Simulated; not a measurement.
# Pr2B2Rh6, PBE +U: a self-consistent calculation at fixed positions

Program: an electronic-structure code (development build), plane waves with its own PAW datasets. The cell matches entry 1511303 of the Crystallography Open Database, at 1.043 times its volume per atom.

## Input

Lengths are in Å, energies in eV and positions fractional. Keys for the starting density, mixing and convergence are left out.

```yaml
crystal:
  lattice:
    - [4.26912303, 0.0, 0.0]
    - [0.0, 4.26912303, 0.0]
    - [0.0, 0.0, 8.53824606]
  atoms:
    - { symbol: Pr, position: [0.0, 0.0, 0.0] }
    - { symbol: Pr, position: [0.0, 0.0, 0.5] }
    - { symbol: B, position: [0.5, 0.5, 0.25] }
    - { symbol: B, position: [0.5, 0.5, 0.75] }
    - { symbol: Rh, position: [0.0, 0.5, 0.25] }
    - { symbol: Rh, position: [0.0, 0.5, 0.75] }
    - { symbol: Rh, position: [0.5, 0.0, 0.25] }
    - { symbol: Rh, position: [0.5, 0.0, 0.75] }
    - { symbol: Rh, position: [0.5, 0.5, 0.0] }
    - { symbol: Rh, position: [0.5, 0.5, 0.5] }
kpoints:
  mp_grid: { grid: [4, 4, 2], shift: [0.0, 0.0, 0.0] }
magnetization:
  spin_polarized: true
scf:
  occupations: { method: fermi_dirac }
hamiltonian:
  pseudopotentials: { kind: paw }
  xc: pbe
  hubbard:
    projectors: all-electron-ortho-atomic
    sites: [{ species: Pr, l: f, u: 3.94, j: 0.77 }]
basis:
  ecutwfc: 420
```

## Result

- Free energy: -52604.8653 eV per cell, -5260.4865 eV per atom (its zero depends on the PAW datasets)
- Energy extrapolated to zero smearing: -52604.7796 eV per cell
- Valence electrons: 134
- k-points at the start of the run: 20 (the crystal's symmetry wasn't imposed)
- Spin: collinear
- Total spin moment of the cell: about 3.9 μB

Electrons near each atom are the smooth valence density's integral over a sphere (radii in Å: Pr 1.40, B 1.15, Rh 1.40). The spheres may overlap, only waves up to 11 Å⁻¹ are summed, and the values aren't ionic charges. The spin moments are the program's own, from other spheres that don't overlap.

| Atom | Electrons | Spin moment, μB |
|---|---|---|
| Pr 1 | 10.52 | 1.98 |
| Pr 2 | 10.52 | 1.98 |
| B 3 | 3.24 | 0.00 |
| B 4 | 3.24 | 0.00 |
| Rh 5 | 16.39 | -0.03 |
| Rh 6 | 16.39 | -0.03 |
| Rh 7 | 16.39 | -0.03 |
| Rh 8 | 16.39 | -0.03 |
| Rh 9 | 16.39 | -0.03 |
| Rh 10 | 16.39 | -0.03 |

Long-wave Fourier components of the smooth valence density, as its integral over the cell times exp(-iG·r), in electrons:

| h k l | d, Å | Re | Im |
|---|---|---|---|
| 0 0 2 | 4.269 | -14.2 | 0.00 |
| 0 1 0 | 4.269 | -14.2 | 0.00 |
| 1 0 0 | 4.269 | -14.2 | 0.00 |
| 0 1 2 | 3.019 | -7.58 | 0.00 |
| 0 1 -2 | 3.019 | -7.60 | 0.00 |
| 1 0 2 | 3.019 | -7.60 | 0.00 |
| 1 0 -2 | 3.019 | -7.58 | 0.00 |
| 1 1 0 | 3.019 | -7.60 | 0.00 |
| 1 -1 0 | 3.019 | -7.60 | 0.00 |
| 1 1 2 | 2.465 | 59.0 | 0.00 |
| 1 1 -2 | 2.465 | 59.0 | 0.00 |
| 1 -1 2 | 2.465 | 59.0 | 0.00 |
| 1 -1 -2 | 2.465 | 59.0 | 0.00 |
| 0 1 3 | 2.368 | 0.04 | 0.00 |

This state isn't known to be the ground state. An open f shell has many self-consistent states, and a run often ends in a higher one.
